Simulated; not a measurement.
# Cu2Ag2S2, r2SCAN: a self-consistent calculation at fixed positions

Program: an electronic-structure code (development build), plane waves with its own PAW datasets. The cell is a known structure type with other elements put in, then strained and with its atoms displaced. It was generated, and needn't be a real material.

## Input

Lengths are in Å, energies in eV and positions fractional. Keys for the starting density, mixing and convergence are left out.

```yaml
crystal:
  lattice:
    - [3.979496, 0.009246, -0.066493]
    - [0.009167, 3.985736, -0.008537]
    - [-0.102209, -0.013235, 6.234772]
  atoms:
    - { symbol: Cu, position: [0.24202, 0.740422, 0.116169] }
    - { symbol: Cu, position: [0.756038, 0.234829, 0.915498] }
    - { symbol: Ag, position: [0.220808, 0.217772, 0.443689] }
    - { symbol: Ag, position: [0.746861, 0.728725, 0.553601] }
    - { symbol: S, position: [0.230229, 0.24299, 0.87702] }
    - { symbol: S, position: [0.687968, 0.762044, 0.109611] }
kpoints:
  mp_grid: { grid: [5, 5, 3], shift: [0.0, 0.0, 0.0] }
magnetization:
  spin_polarized: false
scf:
  occupations: { method: gaussian, width: 0.1315 }
  lower_state_search: "off"
hamiltonian:
  pseudopotentials: { kind: paw }
  xc: r2scan
basis:
  ecutwfc: 500
```

## Result

- Free energy: -30278.8033 eV per cell, -5046.4672 eV per atom (its zero depends on the PAW datasets)
- Energy extrapolated to zero smearing: -30278.7916 eV per cell
- Valence electrons: 88
- k-points at the start of the run: 38
- Spin: not polarised

Electrons near each atom are the smooth valence density's integral over a sphere (radii in Å: Cu 1.40, Ag 1.40, S 1.32). The spheres may overlap, only waves up to 11 Å⁻¹ are summed, and the values aren't ionic charges.

| Atom | Electrons |
|---|---|
| Cu 1 | 19.45 |
| Cu 2 | 19.42 |
| Ag 3 | 17.95 |
| Ag 4 | 17.89 |
| S 5 | 5.92 |
| S 6 | 6.28 |

Long-wave Fourier components of the smooth valence density, as the integral over the cell of the density times exp(-iG·r), in electrons:

| h k l | d, Å | Re | Im |
|---|---|---|---|
| 0 0 1 | 6.232 | 3.65 | -2.79 |
| 0 1 0 | 3.986 | 2.03 | 0.21 |
| 1 0 0 | 3.978 | 2.87 | -0.01 |
| 1 0 -1 | 3.405 | 21.3 | 1.61 |
| 0 1 -1 | 3.364 | -13.0 | -1.55 |
| 0 1 1 | 3.351 | 12.9 | -2.07 |
| 1 0 1 | 3.304 | -24.5 | 1.42 |
| 0 0 2 | 3.116 | 29.4 | -1.35 |
| 1 1 0 | 2.822 | 0.55 | -5.20 |
| 1 -1 0 | 2.809 | 0.25 | 1.73 |
| 1 1 -1 | 2.597 | 39.6 | 8.97 |
| 1 -1 -1 | 2.581 | -39.9 | 1.64 |
| 1 1 1 | 2.546 | 38.2 | 4.21 |
| 1 -1 1 | 2.542 | -39.5 | 6.09 |

This state isn't known to be the ground state.
